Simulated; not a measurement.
# Li2Sn6, PBE: a self-consistent calculation at fixed positions

Program: an electronic-structure code (development build), plane waves with its own PAW datasets. The cell is a known structure type with other elements put in, then strained and with its atoms displaced. It was generated, and needn't be a real material.

## Input

Lengths are in Å, energies in eV and positions fractional. Keys for the starting density, mixing and convergence are left out.

```yaml
crystal:
  lattice:
    - [6.586316, -0.012054, 0.013932]
    - [-3.303597, 5.700912, 0.000219]
    - [0.010542, 0.006278, 4.956826]
  atoms:
    - { symbol: Li, position: [0.323458, 0.656081, 0.243822] }
    - { symbol: Li, position: [0.671354, 0.327172, 0.754691] }
    - { symbol: Sn, position: [0.713614, 0.857057, 0.744328] }
    - { symbol: Sn, position: [0.864654, 0.728661, 0.251465] }
    - { symbol: Sn, position: [0.140583, 0.871714, 0.746429] }
    - { symbol: Sn, position: [0.282415, 0.137516, 0.260038] }
    - { symbol: Sn, position: [0.153558, 0.292983, 0.760196] }
    - { symbol: Sn, position: [0.863296, 0.135554, 0.245295] }
kpoints:
  mp_grid: { grid: [3, 3, 4], shift: [0.0, 0.5, 0.0] }
magnetization:
  spin_polarized: false
scf:
  occupations: { method: fermi_dirac }
  lower_state_search: "off"
hamiltonian:
  pseudopotentials: { kind: paw }
  xc: pbe
basis:
  ecutwfc: 420
```

## Result

- Free energy: -36552.4046 eV per cell, -4569.0506 eV per atom (its zero depends on the PAW datasets)
- Energy extrapolated to zero smearing: -36552.3662 eV per cell
- Valence electrons: 90
- k-points at the start of the run: 19
- Spin: not polarised

Electrons near each atom are the smooth valence density's integral over a sphere (radii in Å: Li 1.40, Sn 1.40). The spheres may overlap, only waves up to 11 Å⁻¹ are summed, and the values aren't ionic charges.

| Atom | Electrons |
|---|---|
| Li 1 | 2.41 |
| Li 2 | 2.39 |
| Sn 3 | 12.41 |
| Sn 4 | 12.47 |
| Sn 5 | 12.46 |
| Sn 6 | 12.46 |
| Sn 7 | 12.41 |
| Sn 8 | 12.45 |

Long-wave Fourier components of the smooth valence density, as its integral over the cell times exp(-iG·r), in electrons:

| h k l | d, Å | Re | Im |
|---|---|---|---|
| 1 -1 0 | 5.711 | 24.1 | 0.16 |
| 0 1 0 | 5.695 | 23.6 | 0.07 |
| 1 0 0 | 5.692 | 22.3 | -1.11 |
| 0 0 1 | 4.957 | -0.24 | -0.01 |
| 1 -1 1 | 3.748 | -7.71 | 1.24 |
| 1 0 1 | 3.747 | 8.08 | -1.31 |
| 0 1 1 | 3.744 | -7.66 | -1.84 |
| 1 -1 -1 | 3.739 | 7.03 | 1.29 |
| 0 1 -1 | 3.734 | 6.06 | 0.15 |
| 1 0 -1 | 3.729 | -7.11 | 1.40 |
| 1 -2 0 | 3.295 | -8.47 | -2.43 |
| 2 -1 0 | 3.293 | -9.41 | -0.99 |
| 1 1 0 | 3.284 | -9.96 | 1.16 |
| 2 -2 0 | 2.855 | -22.7 | -0.24 |

This state isn't known to be the ground state.
